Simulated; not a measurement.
# Gd2Ti2As2, PBE: a self-consistent calculation at fixed positions

Program: an electronic-structure code (development build), plane waves with its own PAW datasets. The cell is a known structure type with other elements put in, then strained and with its atoms displaced. It was generated, and needn't be a real material.

## Input

Lengths are in Å, energies in eV and positions fractional. Keys for the starting density, mixing and convergence are left out.

```yaml
crystal:
  lattice:
    - [-0.019379, 4.285314, -0.009238]
    - [4.271028, -0.019379, -0.008458]
    - [2.142328, 2.150995, -7.992242]
  atoms:
    - { symbol: Gd, position: [0.336135, 0.305112, 0.35012] }
    - { symbol: Gd, position: [0.669829, 0.69037, 0.647045] }
    - { symbol: Ti, position: [0.496209, 0.990654, 0.001262] }
    - { symbol: Ti, position: [0.999829, 0.518441, 0.996637] }
    - { symbol: As, position: [0.113036, 0.149965, 0.746429] }
    - { symbol: As, position: [0.864292, 0.902708, 0.248524] }
kpoints:
  mp_grid: { grid: [4, 5, 3], shift: [0.5, 0.0, 0.0] }
magnetization:
  spin_polarized: true
scf:
  occupations: { method: fermi_dirac }
hamiltonian:
  pseudopotentials: { kind: paw }
  xc: pbe
basis:
  ecutwfc: 420
```

## Result

- Free energy: -33381.0065 eV per cell, -5563.5011 eV per atom (its zero depends on the PAW datasets)
- Energy extrapolated to zero smearing: -33380.8675 eV per cell
- Valence electrons: 90
- k-points at the start of the run: 30
- Spin: collinear
- Total spin moment of the cell: about 16.1 μB

Electrons near each atom are the smooth valence density's integral over a sphere (radii in Å: Gd 1.40, Ti 1.40, As 1.40). The spheres may overlap, only waves up to 11 Å⁻¹ are summed, and the values aren't ionic charges. The spin moments are the program's own, from other spheres that don't overlap.

| Atom | Electrons | Spin moment, μB |
|---|---|---|
| Gd 1 | 15.68 | 7.05 |
| Gd 2 | 15.67 | 7.09 |
| Ti 3 | 10.63 | 0.48 |
| Ti 4 | 10.63 | 0.50 |
| As 5 | 14.08 | -0.06 |
| As 6 | 14.10 | -0.06 |

Long-wave Fourier components of the smooth valence density, as its integral over the cell times exp(-iG·r), in electrons:

| h k l | d, Å | Re | Im |
|---|---|---|---|
| 0 0 1 | 7.983 | 2.46 | -0.03 |
| 1 0 1 | 4.143 | 6.19 | 1.62 |
| 1 0 0 | 4.134 | 3.84 | 1.26 |
| 0 1 1 | 4.130 | 2.27 | -1.50 |
| 0 1 0 | 4.122 | 7.59 | -1.37 |
| 0 0 2 | 3.992 | -13.4 | -0.65 |
| 1 0 2 | 3.345 | 6.54 | -1.35 |
| 0 1 2 | 3.338 | 7.04 | 3.75 |
| 1 0 -1 | 3.330 | 7.08 | -1.88 |
| 0 1 -1 | 3.324 | 6.74 | 4.49 |
| 1 -1 0 | 3.039 | 26.0 | 3.50 |
| 1 1 1 | 3.011 | 26.6 | -1.35 |
| 1 -1 1 | 2.840 | -28.0 | -0.33 |
| 1 -1 -1 | 2.840 | -23.0 | -0.16 |

This state isn't known to be the ground state.
